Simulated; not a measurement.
# PrGe2Ni2, a composed functional: a self-consistent calculation at fixed positions

Program: an electronic-structure code (development build), plane waves with its own PAW datasets. The cell is a crystal's, with a point defect. It was generated, and needn't be a real material.

## Input

Lengths are in Å, energies in eV and positions fractional. Keys for the starting density, mixing and convergence are left out.

```yaml
crystal:
  lattice:
    - [0.057653, 4.258097, 0.027097]
    - [4.034603, 0.057653, -0.007321]
    - [2.054565, 2.126647, -4.841048]
  atoms:
    - { symbol: Pr, position: [0.995561, 0.993757, 0.0138] }
    - { symbol: Ge, position: [0.71724, 0.230301, 0.535525] }
    - { symbol: Ni, position: [0.249204, 0.749632, 0.527882] }
    - { symbol: Ni, position: [0.378651, 0.408836, 0.237349] }
    - { symbol: Ge, position: [0.635357, 0.627972, 0.741208] }
kpoints:
  mp_grid: { grid: [5, 5, 4], shift: [0.0, 0.0, 0.5] }
magnetization:
  spin_polarized: false
scf:
  occupations: { method: fermi_dirac }
  lower_state_search: "off"
hamiltonian:
  pseudopotentials: { kind: paw }
  xc: { exchange: { b88: 0.73, rpbe: 0.27 }, correlation: vwn5 }
basis:
  ecutwfc: 420
```

## Result

- Free energy: -27459.8423 eV per cell, -5491.9685 eV per atom (its zero depends on the PAW datasets)
- Energy extrapolated to zero smearing: -27459.6079 eV per cell
- Valence electrons: 77
- k-points at the start of the run: 50
- Spin: not polarised

Electrons near each atom are the smooth valence density's integral over a sphere (radii in Å: Pr 1.40, Ge 1.40, Ni 1.38). The spheres may overlap, only waves up to 11 Å⁻¹ are summed, and the values aren't ionic charges.

| Atom | Electrons |
|---|---|
| Pr 1 | 10.52 |
| Ge 2 | 13.38 |
| Ni 3 | 17.78 |
| Ni 4 | 17.75 |
| Ge 5 | 13.59 |

Long-wave Fourier components of the smooth valence density, as its integral over the cell times exp(-iG·r), in electrons:

| h k l | d, Å | Re | Im |
|---|---|---|---|
| 0 0 1 | 4.851 | -17.7 | 0.51 |
| 1 0 0 | 3.917 | -12.8 | -6.35 |
| 1 0 1 | 3.880 | -9.22 | 5.86 |
| 0 1 1 | 3.729 | -10.7 | -0.34 |
| 0 1 0 | 3.719 | -11.5 | 4.20 |
| 1 1 1 | 2.969 | 5.57 | -1.25 |
| 1 -1 0 | 2.888 | 5.03 | 1.22 |
| 1 0 -1 | 2.591 | 20.8 | 0.53 |
| 1 0 2 | 2.559 | 16.2 | 0.18 |
| 1 1 0 | 2.539 | 27.3 | 6.60 |
| 0 1 2 | 2.528 | 21.7 | 5.61 |
| 1 1 2 | 2.526 | 23.4 | -9.33 |
| 0 1 -1 | 2.518 | 15.9 | -8.77 |
| 1 -1 -1 | 2.494 | 22.3 | 8.75 |

This state isn't known to be the ground state.
